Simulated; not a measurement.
# O6KAuGa4, a composed functional: a self-consistent calculation at fixed positions

Program: an electronic-structure code (development build), plane waves with its own PAW datasets. The cell is a known structure type with other elements put in, then strained and with its atoms displaced. It was generated, and needn't be a real material.

## Input

Lengths are in Å, energies in eV and positions fractional. Keys for the starting density, mixing and convergence are left out.

```yaml
crystal:
  lattice:
    - [5.077953, 0.009432, 0.004444]
    - [-2.530809, 4.362107, 0.005831]
    - [0.007515, 0.015722, 8.534786]
  atoms:
    - { symbol: O, position: [0.484571, 0.014867, 0.306476] }
    - { symbol: O, position: [0.518737, 0.50677, 0.324775] }
    - { symbol: O, position: [0.001948, 0.492368, 0.312007] }
    - { symbol: O, position: [0.981845, 0.47559, 0.688126] }
    - { symbol: O, position: [0.498665, 0.502286, 0.684383] }
    - { symbol: O, position: [0.516603, 0.003234, 0.678908] }
    - { symbol: K, position: [0.983936, 0.021055, 0.505939] }
    - { symbol: Au, position: [0.005401, 0.003219, 0.015601] }
    - { symbol: Ga, position: [0.348049, 0.684428, 0.195151] }
    - { symbol: Ga, position: [0.653004, 0.315656, 0.203387] }
    - { symbol: Ga, position: [0.359083, 0.673555, 0.794385] }
    - { symbol: Ga, position: [0.633779, 0.320107, 0.797031] }
kpoints:
  mp_grid: { grid: [4, 4, 2], shift: [0.5, 0.0, 0.5] }
magnetization:
  spin_polarized: false
scf:
  occupations: { method: fermi_dirac }
  lower_state_search: "off"
hamiltonian:
  pseudopotentials: { kind: paw }
  xc: { exchange: rpw86, correlation: pbe }
basis:
  ecutwfc: 420
```

## Result

- Free energy: -33468.4592 eV per cell, -2789.0383 eV per atom (its zero depends on the PAW datasets)
- Energy extrapolated to zero smearing: -33468.3260 eV per cell
- Valence electrons: 116
- k-points at the start of the run: 16
- Spin: not polarised

Electrons near each atom are the smooth valence density's integral over a sphere (radii in Å: O 0.95, K 1.40, Au 1.40, Ga 1.40). The spheres may overlap, only waves up to 11 Å⁻¹ are summed, and the values aren't ionic charges.

| Atom | Electrons |
|---|---|
| O 1 | 5.92 |
| O 2 | 5.65 |
| O 3 | 5.67 |
| O 4 | 5.64 |
| O 5 | 5.88 |
| O 6 | 5.77 |
| K 7 | 7.82 |
| Au 8 | 17.60 |
| Ga 9 | 13.20 |
| Ga 10 | 14.16 |
| Ga 11 | 13.67 |
| Ga 12 | 13.82 |

Long-wave Fourier components of the smooth valence density, as its integral over the cell times exp(-iG·r), in electrons:

| h k l | d, Å | Re | Im |
|---|---|---|---|
| 0 0 1 | 8.535 | 9.85 | -1.26 |
| 1 0 0 | 4.397 | -14.9 | 1.02 |
| 1 -1 0 | 4.383 | -8.31 | 1.03 |
| 0 1 0 | 4.367 | -6.86 | -2.69 |
| 0 0 2 | 4.267 | -34.9 | -4.72 |
| 1 0 1 | 3.914 | 4.44 | -4.69 |
| 1 0 -1 | 3.903 | 5.53 | 0.76 |
| 1 -1 -1 | 3.899 | 7.83 | -2.74 |
| 1 -1 1 | 3.898 | 4.12 | 0.27 |
| 0 1 1 | 3.893 | 7.33 | -1.10 |
| 0 1 -1 | 3.882 | 6.80 | 3.61 |
| 1 0 2 | 3.067 | 40.7 | -3.20 |
| 1 -1 -2 | 3.058 | 35.1 | 1.63 |
| 0 1 2 | 3.058 | 36.0 | -3.19 |

This state isn't known to be the ground state.
